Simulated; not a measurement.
# Rh4Lu2, a composed functional: a self-consistent calculation at fixed positions

Program: an electronic-structure code (development build), plane waves with its own PAW datasets. The cell is a known structure type with other elements put in, at an estimated volume. It was generated, and needn't be a real material.

## Input

Lengths are in Å, energies in eV and positions fractional. Keys for the starting density, mixing and convergence are left out.

```yaml
crystal:
  lattice:
    - [0.0, 3.725984, 3.725984]
    - [3.725984, 0.0, 3.725984]
    - [3.725984, 3.725984, 0.0]
  atoms:
    - { symbol: Rh, position: [0.625, 0.625, 0.625] }
    - { symbol: Rh, position: [0.125, 0.625, 0.625] }
    - { symbol: Rh, position: [0.625, 0.625, 0.125] }
    - { symbol: Rh, position: [0.625, 0.125, 0.625] }
    - { symbol: Lu, position: [0.0, 0.0, 0.0] }
    - { symbol: Lu, position: [0.25, 0.25, 0.25] }
kpoints:
  mp_grid: { grid: [3, 3, 3], shift: [0, 0, 0] }
magnetization:
  spin_polarized: false
scf:
  occupations: { method: cold, width: 0.0662 }
hamiltonian:
  pseudopotentials: { kind: paw }
  xc:
    exchange: pbe
    correlation: pbe
    exx: { coeff: 0.487, omega: 0.207 }
basis:
  ecutwfc: 420
```

## Result

The hybrid ran on the mesh above. Its free energy and density were then corrected to a 4×4×4 mesh, by adding the change that a PBE run showed between the two meshes.

- Free energy: -55095.6218 eV per cell, -9182.6036 eV per atom (its zero depends on the PAW datasets)
- Valence electrons: 118
- k-points at the start of the run: 4
- Spin: not polarised

Electrons near each atom are the smooth valence density's integral over a sphere (radii in Å: Rh 1.40, Lu 1.40). The spheres may overlap, only waves up to 11 Å⁻¹ are summed, and the values aren't ionic charges.

| Atom | Electrons |
|---|---|
| Rh 1 | 16.52 |
| Rh 2 | 16.52 |
| Rh 3 | 16.52 |
| Rh 4 | 16.52 |
| Lu 5 | 22.81 |
| Lu 6 | 22.81 |

Long-wave Fourier components of the smooth valence density, as the integral over the cell of the density times exp(-iG·r), in electrons:

| h k l | d, Å | Re | Im |
|---|---|---|---|
| 0 1 0 | 4.302 | 1.13 | -1.13 |
| 1 0 0 | 4.302 | 1.13 | -1.13 |
| 0 0 1 | 4.302 | 1.13 | -1.13 |
| 1 1 1 | 4.302 | 1.13 | 1.13 |
| 1 -1 0 | 2.635 | 31.5 | 0.00 |
| 0 1 -1 | 2.635 | 31.5 | 0.00 |
| 1 0 -1 | 2.635 | 31.5 | 0.00 |
| 1 2 1 | 2.635 | 31.5 | 0.00 |
| 2 1 1 | 2.635 | 31.5 | 0.00 |
| 1 1 2 | 2.635 | 31.5 | 0.00 |
| 0 2 1 | 2.247 | 25.2 | 25.2 |
| 1 1 -1 | 2.247 | 25.2 | -25.2 |
| 1 2 0 | 2.247 | 25.2 | 25.2 |
| 2 0 1 | 2.247 | 25.2 | 25.2 |

This state isn't known to be the ground state.
